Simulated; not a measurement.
# Rh3Pb, r2SCAN: a self-consistent calculation at fixed positions

Program: an electronic-structure code (development build), plane waves with its own PAW datasets. The cell is a known structure type with other elements put in, then strained and with its atoms displaced. It was generated, and needn't be a real material.

## Input

Lengths are in Å, energies in eV and positions fractional. Keys for the starting density, mixing and convergence are left out.

```yaml
crystal:
  lattice:
    - [4.318456, 0.01342, 0.043547]
    - [0.01342, 4.285952, 0.037122]
    - [0.043547, 0.037122, 4.299403]
  atoms:
    - { symbol: Rh, position: [0.028427, 0.472439, 0.481748] }
    - { symbol: Rh, position: [0.511955, 0.00925, 0.519433] }
    - { symbol: Rh, position: [0.475579, 0.509635, 0.970209] }
    - { symbol: Pb, position: [0.030334, 0.991653, 0.011314] }
kpoints:
  mp_grid: { grid: [4, 4, 4], shift: [0.0, 0.5, 0.0] }
magnetization:
  spin_polarized: false
scf:
  occupations: { method: gaussian, width: 0.1191 }
  lower_state_search: "off"
hamiltonian:
  pseudopotentials: { kind: paw }
  xc: r2scan
basis:
  ecutwfc: 500
```

## Result

- Free energy: -31164.8279 eV per cell, -7791.2070 eV per atom (its zero depends on the PAW datasets)
- Energy extrapolated to zero smearing: -31164.8075 eV per cell
- Valence electrons: 65
- k-points at the start of the run: 32
- Spin: not polarised

Electrons near each atom are the smooth valence density's integral over a sphere (radii in Å: Rh 1.40, Pb 1.40). The spheres may overlap, only waves up to 11 Å⁻¹ are summed, and the values aren't ionic charges.

| Atom | Electrons |
|---|---|
| Rh 1 | 15.94 |
| Rh 2 | 15.94 |
| Rh 3 | 15.96 |
| Pb 4 | 12.01 |

Long-wave Fourier components of the smooth valence density, as its integral over the cell times exp(-iG·r), in electrons:

| h k l | d, Å | Re | Im |
|---|---|---|---|
| 1 0 0 | 4.318 | -3.65 | -5.36 |
| 0 0 1 | 4.298 | -3.52 | 1.89 |
| 0 1 0 | 4.285 | -3.26 | -1.76 |
| 1 0 1 | 3.077 | -3.07 | -7.11 |
| 0 1 1 | 3.061 | -3.43 | 3.56 |
| 1 1 0 | 3.051 | -3.27 | 1.47 |
| 1 -1 0 | 3.033 | -3.04 | 4.43 |
| 1 0 -1 | 3.016 | -2.83 | 3.10 |
| 0 1 -1 | 3.009 | -2.95 | 3.51 |
| 1 1 1 | 2.519 | 32.3 | -0.03 |
| 1 -1 1 | 2.480 | 31.2 | -1.67 |
| 1 -1 -1 | 2.476 | 31.4 | -3.80 |
| 1 1 -1 | 2.457 | 32.1 | -2.34 |
| 2 0 0 | 2.159 | 26.0 | -3.29 |

This state isn't known to be the ground state.
